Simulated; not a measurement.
# Si3Er4, a composed functional: a self-consistent calculation at fixed positions

Program: an electronic-structure code (development build), plane waves with its own PAW datasets. The cell is a crystal's, with a point defect. It was generated, and needn't be a real material.

## Input

Lengths are in Å, energies in eV and positions fractional. Keys for the starting density, mixing and convergence are left out.

```yaml
crystal:
  lattice:
    - [4.194388, -0.001108, -0.031815]
    - [2.127222, -5.160644, -3.788036]
    - [-2.069901, 5.168076, -3.766402]
  atoms:
    - { symbol: Si, position: [0.411234, 0.963538, 0.780142] }
    - { symbol: Si, position: [0.604972, 0.036428, 0.21984] }
    - { symbol: Si, position: [0.569895, 0.543657, 0.706434] }
    - { symbol: Er, position: [0.138059, 0.716778, 0.026] }
    - { symbol: Er, position: [0.14185, 0.215635, 0.501355] }
    - { symbol: Er, position: [0.854301, 0.776566, 0.482306] }
    - { symbol: Er, position: [0.891115, 0.255772, 0.981345] }
kpoints:
  mp_grid: { grid: [5, 3, 3], shift: [0.5, 0.5, 0.5] }
magnetization:
  spin_polarized: false
scf:
  occupations: { method: fermi_dirac }
  lower_state_search: "off"
hamiltonian:
  pseudopotentials: { kind: paw }
  xc: { exchange: b88, correlation: pbe }
basis:
  ecutwfc: 420
```

## Result

- Free energy: -50392.4326 eV per cell, -7198.9189 eV per atom (its zero depends on the PAW datasets)
- Energy extrapolated to zero smearing: -50391.3720 eV per cell
- Valence electrons: 100
- k-points at the start of the run: 23
- Spin: not polarised

Electrons near each atom are the smooth valence density's integral over a sphere (radii in Å: Si 1.40, Er 1.40). The spheres may overlap, only waves up to 11 Å⁻¹ are summed, and the values aren't ionic charges.

| Atom | Electrons |
|---|---|
| Si 1 | 3.46 |
| Si 2 | 3.41 |
| Si 3 | 3.29 |
| Er 4 | 20.07 |
| Er 5 | 20.14 |
| Er 6 | 20.10 |
| Er 7 | 20.07 |

Long-wave Fourier components of the smooth valence density, as its integral over the cell times exp(-iG·r), in electrons:

| h k l | d, Å | Re | Im |
|---|---|---|---|
| 0 0 1 | 6.103 | -0.01 | 0.10 |
| 0 1 0 | 6.091 | 5.76 | 0.57 |
| 0 1 -1 | 5.164 | -15.3 | 1.66 |
| 1 1 -1 | 3.887 | 31.9 | -0.95 |
| 1 0 0 | 3.885 | 39.7 | -0.92 |
| 0 1 1 | 3.777 | -3.90 | -2.25 |
| 1 1 0 | 3.691 | -2.46 | -1.87 |
| 1 0 -1 | 3.643 | 3.19 | 0.45 |
| 0 1 -2 | 3.135 | -3.88 | -3.05 |
| 0 2 -1 | 3.130 | 0.26 | -6.46 |
| 0 0 2 | 3.051 | 54.0 | 1.12 |
| 0 2 0 | 3.046 | -52.1 | -6.84 |
| 1 0 1 | 3.003 | 1.86 | -4.02 |
| 1 2 -1 | 3.002 | -1.62 | -2.01 |

This state isn't known to be the ground state.
